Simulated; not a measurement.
# Ba2CuWO6, r2SCAN: a self-consistent calculation at fixed positions

Program: an electronic-structure code (development build), plane waves with its own PAW datasets. The cell is strained, with displaced atoms. It was generated, and needn't be a real material.

## Input

Lengths are in Å, energies in eV and positions fractional. Keys for the starting density, mixing and convergence are left out.

```yaml
crystal:
  lattice:
    - [0.07213, 5.540302, 0.030056]
    - [5.484256, 0.07213, -0.019588]
    - [2.793395, 2.782892, -4.313865]
  atoms:
    - { symbol: Ba, position: [0.747634, 0.237275, 0.509079] }
    - { symbol: Ba, position: [0.244382, 0.750043, 0.500374] }
    - { symbol: Cu, position: [0.010453, 0.009066, 0.99009] }
    - { symbol: W, position: [0.495421, 0.48637, 0.007216] }
    - { symbol: O, position: [0.244495, 0.271666, 0.995529] }
    - { symbol: O, position: [0.272132, 0.766863, 0.002183] }
    - { symbol: O, position: [0.771989, 0.736756, 0.001298] }
    - { symbol: O, position: [0.730052, 0.233738, 0.997503] }
    - { symbol: O, position: [0.276165, 0.272967, 0.446636] }
    - { symbol: O, position: [0.718937, 0.731478, 0.555563] }
kpoints:
  mp_grid: { grid: [4, 4, 4], shift: [0.0, 0.5, 0.0] }
magnetization:
  spin_polarized: false
scf:
  occupations: { method: fermi_dirac }
  lower_state_search: "off"
hamiltonian:
  pseudopotentials: { kind: paw }
  xc: r2scan
basis:
  ecutwfc: 500
```

## Result

- Free energy: -32377.7981 eV per cell, -3237.7798 eV per atom (its zero depends on the PAW datasets)
- Energy extrapolated to zero smearing: -32377.7586 eV per cell
- Valence electrons: 89
- k-points at the start of the run: 32
- Spin: not polarised

Electrons near each atom are the smooth valence density's integral over a sphere (radii in Å: Ba 1.40, Cu 1.40, W 1.40, O 0.95). The spheres may overlap, only waves up to 11 Å⁻¹ are summed, and the values aren't ionic charges.

| Atom | Electrons |
|---|---|
| Ba 1 | 7.40 |
| Ba 2 | 7.40 |
| Cu 3 | 18.95 |
| W 4 | 13.43 |
| O 5 | 5.79 |
| O 6 | 5.76 |
| O 7 | 5.71 |
| O 8 | 5.80 |
| O 9 | 5.79 |
| O 10 | 5.76 |

Long-wave Fourier components of the smooth valence density, as its integral over the cell times exp(-iG·r), in electrons:

| h k l | d, Å | Re | Im |
|---|---|---|---|
| 1 0 0 | 4.686 | 4.19 | -1.40 |
| 0 1 1 | 4.644 | 4.41 | -0.21 |
| 1 0 1 | 4.639 | 3.90 | 0.05 |
| 0 1 0 | 4.614 | 5.60 | -1.63 |
| 0 0 1 | 4.319 | 25.8 | 1.11 |
| 1 1 1 | 3.949 | 24.7 | -0.12 |
| 1 -1 0 | 3.846 | 24.8 | -0.41 |
| 1 1 0 | 2.918 | 18.7 | 0.08 |
| 1 1 2 | 2.910 | 18.9 | 0.80 |
| 1 -1 -1 | 2.891 | 19.0 | -1.55 |
| 1 -1 1 | 2.854 | 18.3 | -0.50 |
| 2 0 1 | 2.769 | 18.3 | 0.35 |
| 0 2 1 | 2.741 | 17.8 | 0.47 |
| 1 0 -1 | 2.566 | 11.1 | -2.09 |

This state isn't known to be the ground state.
